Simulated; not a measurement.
# Cr2Na2S4, r2SCAN +U: a self-consistent calculation at fixed positions

Program: an electronic-structure code (development build), plane waves with its own PAW datasets. The cell matches entry 1527169 of the Crystallography Open Database, at 1.003 times its volume per atom.

## Input

Lengths are in Å, energies in eV and positions fractional. Keys for the starting density, mixing and convergence are left out.

```yaml
crystal:
  lattice:
    - [6.87749111, 0.0, 0.0]
    - [5.96805053, 3.41793289, 0.0]
    - [11.93610106, 3.17595932, 6.05329338]
  atoms:
    - { symbol: Cr, position: [0.0, 0.0, 0.0] }
    - { symbol: Cr, position: [0.0, 0.0, 0.5] }
    - { symbol: Na, position: [0.5, 0.5, 0.25] }
    - { symbol: Na, position: [0.5, 0.5, 0.75] }
    - { symbol: S, position: [0.264, 0.264, 0.132] }
    - { symbol: S, position: [0.264, 0.264, 0.632] }
    - { symbol: S, position: [0.736, 0.736, 0.368] }
    - { symbol: S, position: [0.736, 0.736, 0.868] }
kpoints:
  mp_grid: { grid: [6, 6, 3], shift: [0.0, 0.0, 0.5] }
magnetization:
  spin_polarized: true
scf:
  occupations: { method: fermi_dirac }
hamiltonian:
  pseudopotentials: { kind: paw }
  xc: r2scan
  hubbard:
    projectors: all-electron-ortho-atomic
    sites: [{ species: Cr, l: d, u_eff: 2.32 }]
basis:
  ecutwfc: 500
```

## Result

- Free energy: -13373.4202 eV per cell, -1671.6775 eV per atom (its zero depends on the PAW datasets)
- Energy extrapolated to zero smearing: -13373.4201 eV per cell
- Valence electrons: 70
- k-points at the start of the run: 34
- Spin: collinear
- Total spin moment of the cell: about 6.0 μB

Electrons near each atom are the smooth valence density's integral over a sphere (radii in Å: Cr 1.40, Na 1.40, S 1.32). The spheres may overlap, only waves up to 11 Å⁻¹ are summed, and the values aren't ionic charges. The spin moments are the program's own, from other spheres that don't overlap.

| Atom | Electrons | Spin moment, μB |
|---|---|---|
| Cr 1 | 13.20 | 2.98 |
| Cr 2 | 13.20 | 2.98 |
| Na 3 | 8.33 | -0.01 |
| Na 4 | 8.33 | -0.01 |
| S 5 | 5.46 | -0.13 |
| S 6 | 5.46 | -0.13 |
| S 7 | 5.46 | -0.13 |
| S 8 | 5.46 | -0.13 |

Long-wave Fourier components of the smooth valence density, as its integral over the cell times exp(-iG·r), in electrons:

| h k l | d, Å | Re | Im |
|---|---|---|---|
| 1 1 2 | 6.567 | 14.1 | 0.00 |
| 2 2 4 | 3.284 | 22.7 | 0.00 |
| 0 1 0 | 3.027 | 4.41 | 0.00 |
| 1 0 0 | 3.027 | 4.41 | 0.00 |
| 0 0 2 | 3.027 | 4.41 | 0.00 |
| 1 0 2 | 2.925 | 21.4 | 0.00 |
| 0 1 2 | 2.925 | 21.4 | 0.00 |
| 1 1 0 | 2.925 | 21.4 | 0.00 |
| 2 1 2 | 2.601 | 36.8 | 0.00 |
| 1 2 2 | 2.601 | 36.8 | 0.00 |
| 1 1 4 | 2.601 | 36.8 | 0.00 |
| 2 1 4 | 2.418 | 1.03 | 0.00 |
| 1 2 4 | 2.418 | 1.03 | 0.00 |
| 2 2 2 | 2.418 | 1.03 | 0.00 |

This state isn't known to be the ground state.
